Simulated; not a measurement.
# I2, PBEsol: a self-consistent calculation at fixed positions

Program: an electronic-structure code (development build), plane waves with its own PAW datasets. The system is an isolated atom, molecule or cluster in a periodic box.

## Input

Lengths are in Å, energies in eV and positions fractional. Keys for the starting density, mixing and convergence are left out.

```yaml
crystal:
  lattice:
    - [11.702111, 0.0, 0.0]
    - [0.0, 13.014138, 0.0]
    - [0.0, 0.0, 13.910982]
  atoms:
    - { symbol: I, position: [0.189571, 0.13611, 0.728276] }
    - { symbol: I, position: [0.418662, 0.267457, 0.590197] }
kpoints:
  mp_grid: { grid: [1, 1, 1], shift: [0.0, 0.0, 0.0] }
magnetization:
  spin_polarized: false
scf:
  occupations: { method: gaussian, width: 0.0188 }
  lower_state_search: "off"
hamiltonian:
  pseudopotentials: { kind: paw }
  xc: pbesol
basis:
  ecutwfc: 420
```

## Result

- Free energy: -14862.0768 eV per cell, -7431.0384 eV per atom (its zero depends on the PAW datasets)
- Energy extrapolated to zero smearing: -14862.0738 eV per cell
- Valence electrons: 34
- k-points at the start of the run: 1
- Spin: not polarised

Electrons near each atom are the smooth valence density's integral over a sphere (radii in Å: I 1.40). The spheres may overlap, only waves up to 11 Å⁻¹ are summed, and the values aren't ionic charges.

| Atom | Electrons |
|---|---|
| I 1 | 14.86 |
| I 2 | 14.86 |

Long-wave Fourier components of the smooth valence density, as its integral over the cell times exp(-iG·r), in electrons:

| h k l | d, Å | Re | Im |
|---|---|---|---|
| 0 0 1 | 13.911 | -16.2 | 25.2 |
| 0 1 0 | 13.014 | 8.98 | -28.7 |
| 1 0 0 | 11.702 | -8.20 | -23.2 |
| 0 1 1 | 9.504 | 20.5 | 24.4 |
| 0 1 -1 | 9.504 | -20.5 | 5.61 |
| 1 0 1 | 8.955 | 29.5 | 6.92 |
| 1 0 -1 | 8.955 | -7.95 | 10.2 |
| 1 1 0 | 8.702 | -13.5 | 0.50 |
| 1 -1 0 | 8.702 | 24.0 | -18.0 |
| 1 1 1 | 7.377 | 11.9 | -20.2 |
| 1 1 -1 | 7.377 | 0.15 | 0.21 |
| 1 -1 1 | 7.377 | 2.20 | 30.2 |
| 1 -1 -1 | 7.377 | -21.2 | -7.92 |
| 0 0 2 | 6.955 | -8.19 | -17.8 |

This state isn't known to be the ground state.
